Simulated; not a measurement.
# Ge2Si4O10, PBE: a self-consistent calculation at fixed positions

Program: an electronic-structure code (development build), plane waves with its own PAW datasets. The cell is a known structure type with other elements put in, then strained and with its atoms displaced. It was generated, and needn't be a real material.

## Input

Lengths are in Å, energies in eV and positions fractional. Keys for the starting density, mixing and convergence are left out.

```yaml
crystal:
  lattice:
    - [3.323689, 4.229343, -0.088571]
    - [3.36558, -4.261846, -0.008864]
    - [2.971635, 0.044534, -6.326262]
  atoms:
    - { symbol: Ge, position: [0.314328, 0.658636, 0.761495] }
    - { symbol: Ge, position: [0.699204, 0.317554, 0.233036] }
    - { symbol: Si, position: [0.014137, 0.998013, 0.014849] }
    - { symbol: Si, position: [0.986037, 0.983508, 0.519352] }
    - { symbol: Si, position: [0.361155, 0.71058, 0.236464] }
    - { symbol: Si, position: [0.677773, 0.322672, 0.727976] }
    - { symbol: O, position: [0.077407, 0.929086, 0.734777] }
    - { symbol: O, position: [0.968045, 0.087034, 0.243198] }
    - { symbol: O, position: [0.34702, 0.26535, 0.916812] }
    - { symbol: O, position: [0.757946, 0.652491, 0.591611] }
    - { symbol: O, position: [0.643748, 0.771336, 0.085035] }
    - { symbol: O, position: [0.259651, 0.376129, 0.391953] }
    - { symbol: O, position: [0.333141, 0.887104, 0.396427] }
    - { symbol: O, position: [0.116162, 0.70384, 0.106415] }
    - { symbol: O, position: [0.689782, 0.129462, 0.60543] }
    - { symbol: O, position: [0.89084, 0.321313, 0.890319] }
kpoints:
  mp_grid: { grid: [4, 4, 3], shift: [0.5, 0.5, 0.0] }
magnetization:
  spin_polarized: false
scf:
  occupations: { method: fermi_dirac }
  lower_state_search: "off"
hamiltonian:
  pseudopotentials: { kind: paw }
  xc: pbe
basis:
  ecutwfc: 420
```

## Result

- Free energy: -16814.1210 eV per cell, -1050.8826 eV per atom (its zero depends on the PAW datasets)
- Energy extrapolated to zero smearing: -16814.1210 eV per cell
- Valence electrons: 104
- k-points at the start of the run: 24
- Spin: not polarised

Electrons near each atom are the smooth valence density's integral over a sphere (radii in Å: Ge 1.40, Si 1.40, O 0.95). The spheres may overlap, only waves up to 11 Å⁻¹ are summed, and the values aren't ionic charges.

| Atom | Electrons |
|---|---|
| Ge 1 | 12.56 |
| Ge 2 | 12.50 |
| Si 3 | 4.84 |
| Si 4 | 4.94 |
| Si 5 | 6.92 |
| Si 6 | 6.29 |
| O 7 | 5.81 |
| O 8 | 5.82 |
| O 9 | 5.79 |
| O 10 | 5.87 |
| O 11 | 5.95 |
| O 12 | 5.73 |
| O 13 | 5.78 |
| O 14 | 5.77 |
| O 15 | 5.91 |
| O 16 | 5.69 |

Long-wave Fourier components of the smooth valence density, as its integral over the cell times exp(-iG·r), in electrons:

| h k l | d, Å | Re | Im |
|---|---|---|---|
| 0 0 1 | 6.282 | 2.19 | -0.38 |
| 0 1 0 | 4.946 | -1.65 | -0.37 |
| 1 0 0 | 4.868 | 0.77 | -0.96 |
| 1 0 1 | 4.788 | 12.9 | -0.75 |
| 0 1 1 | 4.783 | -14.5 | -2.89 |
| 1 -1 0 | 4.245 | -8.64 | 2.06 |
| 1 -1 1 | 3.548 | -4.56 | 1.97 |
| 1 -1 -1 | 3.487 | 4.29 | -0.16 |
| 0 1 -1 | 3.357 | 5.84 | 1.11 |
| 1 1 1 | 3.341 | -2.91 | 0.20 |
| 1 0 -1 | 3.306 | -5.89 | -0.55 |
| 1 0 2 | 3.232 | 19.9 | -0.49 |
| 0 1 2 | 3.207 | 17.2 | -1.51 |
| 0 0 2 | 3.141 | -17.0 | -2.60 |

This state isn't known to be the ground state.
